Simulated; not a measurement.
# La2O2Te, r2SCAN: a self-consistent calculation at fixed positions

Program: an electronic-structure code (development build), plane waves with its own PAW datasets. The cell is strained, with displaced atoms. It was generated, and needn't be a real material.

## Input

Lengths are in Å, energies in eV and positions fractional. Keys for the starting density, mixing and convergence are left out.

```yaml
crystal:
  lattice:
    - [-0.026283, 4.065187, -0.075488]
    - [4.08959, -0.026283, -0.071691]
    - [2.145648, 2.139484, -6.4802]
  atoms:
    - { symbol: La, position: [0.284859, 0.377354, 0.309019] }
    - { symbol: La, position: [0.653598, 0.649034, 0.684884] }
    - { symbol: O, position: [0.749893, 0.21586, 0.508148] }
    - { symbol: O, position: [0.180333, 0.732399, 0.5047] }
    - { symbol: Te, position: [0.991983, 0.038481, 0.970557] }
kpoints:
  mp_grid: { grid: [5, 5, 3], shift: [0.5, 0.0, 0.0] }
magnetization:
  spin_polarized: false
scf:
  occupations: { method: fermi_dirac }
  lower_state_search: "off"
hamiltonian:
  pseudopotentials: { kind: paw }
  xc: r2scan
basis:
  ecutwfc: 500
```

## Result

- Free energy: -20671.7130 eV per cell, -4134.3426 eV per atom (its zero depends on the PAW datasets)
- Energy extrapolated to zero smearing: -20671.7130 eV per cell
- Valence electrons: 50
- k-points at the start of the run: 38
- Spin: not polarised

Electrons near each atom are the smooth valence density's integral over a sphere (radii in Å: La 1.40, O 0.95, Te 1.40). The spheres may overlap, only waves up to 11 Å⁻¹ are summed, and the values aren't ionic charges.

| Atom | Electrons |
|---|---|
| La 1 | 8.31 |
| La 2 | 8.45 |
| O 3 | 5.79 |
| O 4 | 5.81 |
| Te 5 | 14.27 |

Long-wave Fourier components of the smooth valence density, as the integral over the cell of the density times exp(-iG·r), in electrons:

| h k l | d, Å | Re | Im |
|---|---|---|---|
| 0 0 1 | 6.400 | -4.05 | 2.98 |
| 0 1 1 | 3.935 | 5.98 | -0.43 |
| 1 0 1 | 3.915 | 1.05 | 0.54 |
| 0 1 0 | 3.854 | 4.21 | -2.01 |
| 1 0 0 | 3.831 | 9.16 | 0.23 |
| 0 0 2 | 3.200 | 12.4 | 2.58 |
| 0 1 2 | 3.006 | 17.8 | 0.86 |
| 1 0 2 | 2.999 | 18.2 | 5.87 |
| 1 -1 0 | 2.902 | 7.08 | 4.12 |
| 0 1 -1 | 2.900 | 15.0 | -4.60 |
| 1 0 -1 | 2.889 | 14.7 | -0.36 |
| 1 1 1 | 2.862 | 8.10 | -2.03 |
| 1 1 2 | 2.664 | 14.0 | 3.64 |
| 1 -1 1 | 2.644 | 14.9 | 3.78 |

This state isn't known to be the ground state.
